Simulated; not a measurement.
# Bi2O4BrEr, PBE: a self-consistent calculation at fixed positions

Program: an electronic-structure code (development build), plane waves with its own PAW datasets. The cell is strained, with displaced atoms. It was generated, and needn't be a real material.

## Input

Lengths are in Å, energies in eV and positions fractional. Keys for the starting density, mixing and convergence are left out.

```yaml
crystal:
  lattice:
    - [3.955119, 0.001614, 0.023289]
    - [0.001614, 3.994752, -0.003736]
    - [0.055161, -0.00885, 9.367507]
  atoms:
    - { symbol: Bi, position: [0.485246, 0.517364, 0.704622] }
    - { symbol: Bi, position: [0.477235, 0.476432, 0.274044] }
    - { symbol: O, position: [0.487419, 0.997198, 0.860186] }
    - { symbol: O, position: [0.021938, 0.528715, 0.846628] }
    - { symbol: O, position: [0.493448, 0.011768, 0.139683] }
    - { symbol: O, position: [0.005412, 0.48174, 0.132923] }
    - { symbol: Br, position: [0.991894, 0.985361, 0.519917] }
    - { symbol: Er, position: [0.954495, 0.020953, 0.007795] }
kpoints:
  mp_grid: { grid: [5, 5, 2], shift: [0.0, 0.0, 0.5] }
magnetization:
  spin_polarized: false
scf:
  occupations: { method: fermi_dirac }
  lower_state_search: "off"
hamiltonian:
  pseudopotentials: { kind: paw }
  xc: pbe
basis:
  ecutwfc: 420
```

## Result

- Free energy: -41935.1217 eV per cell, -5241.8902 eV per atom (its zero depends on the PAW datasets)
- Energy extrapolated to zero smearing: -41934.8216 eV per cell
- Valence electrons: 83
- k-points at the start of the run: 25
- Spin: not polarised

Electrons near each atom are the smooth valence density's integral over a sphere (radii in Å: Bi 1.40, O 0.95, Br 1.40, Er 1.40). The spheres may overlap, only waves up to 11 Å⁻¹ are summed, and the values aren't ionic charges.

| Atom | Electrons |
|---|---|
| Bi 1 | 12.56 |
| Bi 2 | 12.59 |
| O 3 | 5.55 |
| O 4 | 5.56 |
| O 5 | 5.64 |
| O 6 | 5.62 |
| Br 7 | 6.06 |
| Er 8 | 20.01 |

Long-wave Fourier components of the smooth valence density, as its integral over the cell times exp(-iG·r), in electrons:

| h k l | d, Å | Re | Im |
|---|---|---|---|
| 0 0 1 | 9.367 | 23.3 | -0.07 |
| 0 0 2 | 4.684 | -1.56 | -5.90 |
| 0 1 0 | 3.995 | 1.40 | -2.15 |
| 1 0 0 | 3.955 | 0.74 | 1.14 |
| 0 1 -1 | 3.677 | 20.6 | -2.18 |
| 0 1 1 | 3.672 | 12.6 | -3.07 |
| 1 0 1 | 3.659 | 15.9 | 4.21 |
| 1 0 -1 | 3.628 | 15.3 | 3.58 |
| 0 0 3 | 3.122 | 5.22 | -0.66 |
| 0 1 -2 | 3.042 | 32.7 | -1.54 |
| 1 0 2 | 3.039 | 31.5 | 5.75 |
| 0 1 2 | 3.037 | 30.6 | -1.34 |
| 1 0 -2 | 3.004 | 29.2 | 6.64 |
| 1 1 0 | 2.812 | 13.5 | 5.19 |

This state isn't known to be the ground state.
